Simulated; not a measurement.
# V2Cu2Ge2, HSE06: a self-consistent calculation at fixed positions

Program: an electronic-structure code (development build), plane waves with its own PAW datasets. The cell is a known structure type with other elements put in, at an estimated volume. It was generated, and needn't be a real material.

## Input

Lengths are in Å, energies in eV and positions fractional. Keys for the starting density, mixing and convergence are left out.

```yaml
crystal:
  lattice:
    - [3.860147, 0.0, 0.0]
    - [0.0, 3.860147, 0.0]
    - [0.0, 0.0, 6.380006]
  atoms:
    - { symbol: V, position: [0.0, 0.5, 0.165], spin: 2.0 }
    - { symbol: V, position: [0.5, 0.0, 0.835], spin: 2.0 }
    - { symbol: Cu, position: [0.0, 0.0, 0.0], spin: 1.0 }
    - { symbol: Cu, position: [0.5, 0.5, 0.0], spin: 1.0 }
    - { symbol: Ge, position: [0.0, 0.5, 0.742], spin: 0.0 }
    - { symbol: Ge, position: [0.5, 0.0, 0.258], spin: 0.0 }
kpoints:
  mp_grid: { grid: [5, 5, 3], shift: [0, 0, 0] }
magnetization:
  spin_polarized: true
scf:
  occupations: { method: fermi_dirac }
hamiltonian:
  pseudopotentials: { kind: paw }
  xc: hse06
basis:
  ecutwfc: 420
```

## Result

- Free energy: -27656.4808 eV per cell, -4609.4135 eV per atom (its zero depends on the PAW datasets)
- Energy extrapolated to zero smearing: -27656.4463 eV per cell
- Valence electrons: 92
- k-points at the start of the run: 12
- Spin: collinear
- Total spin moment of the cell: about 4.5 μB

Electrons near each atom are the smooth valence density's integral over a sphere (radii in Å: V 1.40, Cu 1.40, Ge 1.40). The spheres may overlap, only waves up to 11 Å⁻¹ are summed, and the values aren't ionic charges. The spin moments are the program's own, from other spheres that don't overlap.

| Atom | Electrons | Spin moment, μB |
|---|---|---|
| V 1 | 12.66 | 1.81 |
| V 2 | 12.66 | 1.81 |
| Cu 3 | 19.78 | 0.10 |
| Cu 4 | 19.78 | 0.10 |
| Ge 5 | 13.03 | -0.08 |
| Ge 6 | 13.03 | -0.08 |

Long-wave Fourier components of the smooth valence density, as its integral over the cell times exp(-iG·r), in electrons:

| h k l | d, Å | Re | Im |
|---|---|---|---|
| 0 0 1 | 6.380 | 46.1 | 0.00 |
| 0 1 1 | 3.303 | 0.00 | -5.09 |
| 0 1 -1 | 3.303 | 0.00 | 5.09 |
| 1 0 1 | 3.303 | 0.00 | 5.13 |
| 1 0 -1 | 3.303 | 0.00 | -5.13 |
| 0 0 2 | 3.190 | 1.96 | 0.00 |
| 1 1 0 | 2.729 | -5.77 | 0.00 |
| 1 -1 0 | 2.729 | -5.77 | 0.00 |
| 1 1 1 | 2.510 | 20.0 | 0.00 |
| 1 1 -1 | 2.510 | 20.0 | 0.00 |
| 1 -1 1 | 2.510 | 20.0 | 0.00 |
| 1 -1 -1 | 2.510 | 20.0 | 0.00 |
| 0 1 2 | 2.459 | 0.00 | 14.3 |
| 0 1 -2 | 2.459 | 0.00 | -14.3 |

This state isn't known to be the ground state.
